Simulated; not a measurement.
# ScF3, a composed functional: a self-consistent calculation at fixed positions

Program: an electronic-structure code (development build), plane waves with its own PAW datasets. The cell matches entry 4127282 of the Crystallography Open Database, at 1.043 times its volume per atom.

## Input

Lengths are in Å, energies in eV and positions fractional. Keys for the starting density, mixing and convergence are left out.

```yaml
crystal:
  lattice:
    - [4.06951014, 0.0, 0.0]
    - [0.0, 4.06951014, 0.0]
    - [0.0, 0.0, 4.06951014]
  atoms:
    - { symbol: Sc, position: [0.0, 0.0, 0.0] }
    - { symbol: F, position: [0.5, 0.0, 0.0] }
    - { symbol: F, position: [0.0, 0.5, 0.0] }
    - { symbol: F, position: [0.0, 0.0, 0.5] }
kpoints:
  mp_grid: { grid: [5, 5, 5], shift: [0.0, 0.0, 0.0] }
magnetization:
  spin_polarized: false
scf:
  occupations: { method: gaussian, width: 0.2441 }
  lower_state_search: "off"
hamiltonian:
  pseudopotentials: { kind: paw }
  xc: { exchange: b88, correlation: pbe }
basis:
  ecutwfc: 420
```

## Result

- Free energy: -4577.9473 eV per cell, -1144.4868 eV per atom (its zero depends on the PAW datasets)
- Energy extrapolated to zero smearing: -4577.9473 eV per cell
- Valence electrons: 32
- k-points at the start of the run: 10
- Spin: not polarised

Electrons near each atom are the smooth valence density's integral over a sphere (radii in Å: Sc 1.40, F 0.96). The spheres may overlap, only waves up to 11 Å⁻¹ are summed, and the values aren't ionic charges.

| Atom | Electrons |
|---|---|
| Sc 1 | 9.99 |
| F 2 | 6.75 |
| F 3 | 6.75 |
| F 4 | 6.75 |

Long-wave Fourier components of the smooth valence density, as its integral over the cell times exp(-iG·r), in electrons:

| h k l | d, Å | Re | Im |
|---|---|---|---|
| 0 0 1 | 4.069 | 13.8 | 0.00 |
| 0 1 0 | 4.069 | 13.8 | 0.00 |
| 1 0 0 | 4.069 | 13.8 | 0.00 |
| 0 1 1 | 2.878 | 0.61 | 0.00 |
| 0 1 -1 | 2.878 | 0.61 | 0.00 |
| 1 0 1 | 2.878 | 0.61 | 0.00 |
| 1 0 -1 | 2.878 | 0.61 | 0.00 |
| 1 1 0 | 2.878 | 0.61 | 0.00 |
| 1 -1 0 | 2.878 | 0.61 | 0.00 |
| 1 1 1 | 2.349 | -9.05 | 0.00 |
| 1 1 -1 | 2.349 | -9.05 | 0.00 |
| 1 -1 1 | 2.349 | -9.05 | 0.00 |
| 1 -1 -1 | 2.349 | -9.05 | 0.00 |
| 0 0 2 | 2.035 | 16.5 | 0.00 |

This state isn't known to be the ground state.
